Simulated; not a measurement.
# As2Mn2H, PBE: a self-consistent calculation at fixed positions

Program: an electronic-structure code (development build), plane waves with its own PAW datasets. The cell is a known structure type with other elements put in, at an estimated volume. It was generated, and needn't be a real material.

## Input

Lengths are in Å, energies in eV and positions fractional. Keys for the starting density, mixing and convergence are left out.

```yaml
crystal:
  lattice:
    - [1.991577, 3.44951, 0.0]
    - [-1.991577, 3.44951, 0.0]
    - [0.0, 0.0, 6.563817]
  atoms:
    - { symbol: As, position: [0.3333, 0.3334, 0.26] }
    - { symbol: As, position: [0.6667, 0.6666, 0.74] }
    - { symbol: Mn, position: [0.3333, 0.3334, 0.62] }
    - { symbol: Mn, position: [0.6667, 0.6666, 0.38] }
    - { symbol: H, position: [0.0, 0.0, 0.0] }
kpoints:
  mp_grid: { grid: [5, 5, 3], shift: [0.0, 0.0, 0.5] }
magnetization:
  spin_polarized: false
scf:
  occupations: { method: fermi_dirac, width: 0.1255 }
  lower_state_search: "off"
hamiltonian:
  pseudopotentials: { kind: paw }
  xc: pbe
basis:
  ecutwfc: 420
```

## Result

- Free energy: -17522.2316 eV per cell, -3504.4463 eV per atom (its zero depends on the PAW datasets)
- Energy extrapolated to zero smearing: -17521.9942 eV per cell
- Valence electrons: 61
- k-points at the start of the run: 24
- Spin: not polarised

Electrons near each atom are the smooth valence density's integral over a sphere (radii in Å: As 1.40, Mn 1.40, H 0.66). The spheres may overlap, only waves up to 11 Å⁻¹ are summed, and the values aren't ionic charges.

| Atom | Electrons |
|---|---|
| As 1 | 14.16 |
| As 2 | 14.16 |
| Mn 3 | 14.59 |
| Mn 4 | 14.59 |
| H 5 | 0.44 |

Long-wave Fourier components of the smooth valence density, as its integral over the cell times exp(-iG·r), in electrons:

| h k l | d, Å | Re | Im |
|---|---|---|---|
| 0 0 1 | 6.564 | -20.8 | 0.00 |
| 0 1 0 | 3.450 | -21.4 | 0.00 |
| 1 0 0 | 3.450 | -21.4 | 0.00 |
| 1 1 0 | 3.450 | -21.4 | 0.00 |
| 0 0 2 | 3.282 | -18.8 | 0.00 |
| 0 1 1 | 3.054 | 3.84 | 0.00 |
| 0 1 -1 | 3.054 | 14.1 | 0.00 |
| 1 0 1 | 3.054 | 3.83 | 0.00 |
| 1 0 -1 | 3.054 | 14.1 | 0.00 |
| 1 1 1 | 3.054 | 14.1 | 0.00 |
| 1 1 -1 | 3.054 | 3.83 | 0.00 |
| 0 1 2 | 2.378 | -5.04 | 0.00 |
| 0 1 -2 | 2.378 | 21.4 | 0.00 |
| 1 0 2 | 2.378 | -5.05 | 0.00 |

This state isn't known to be the ground state.
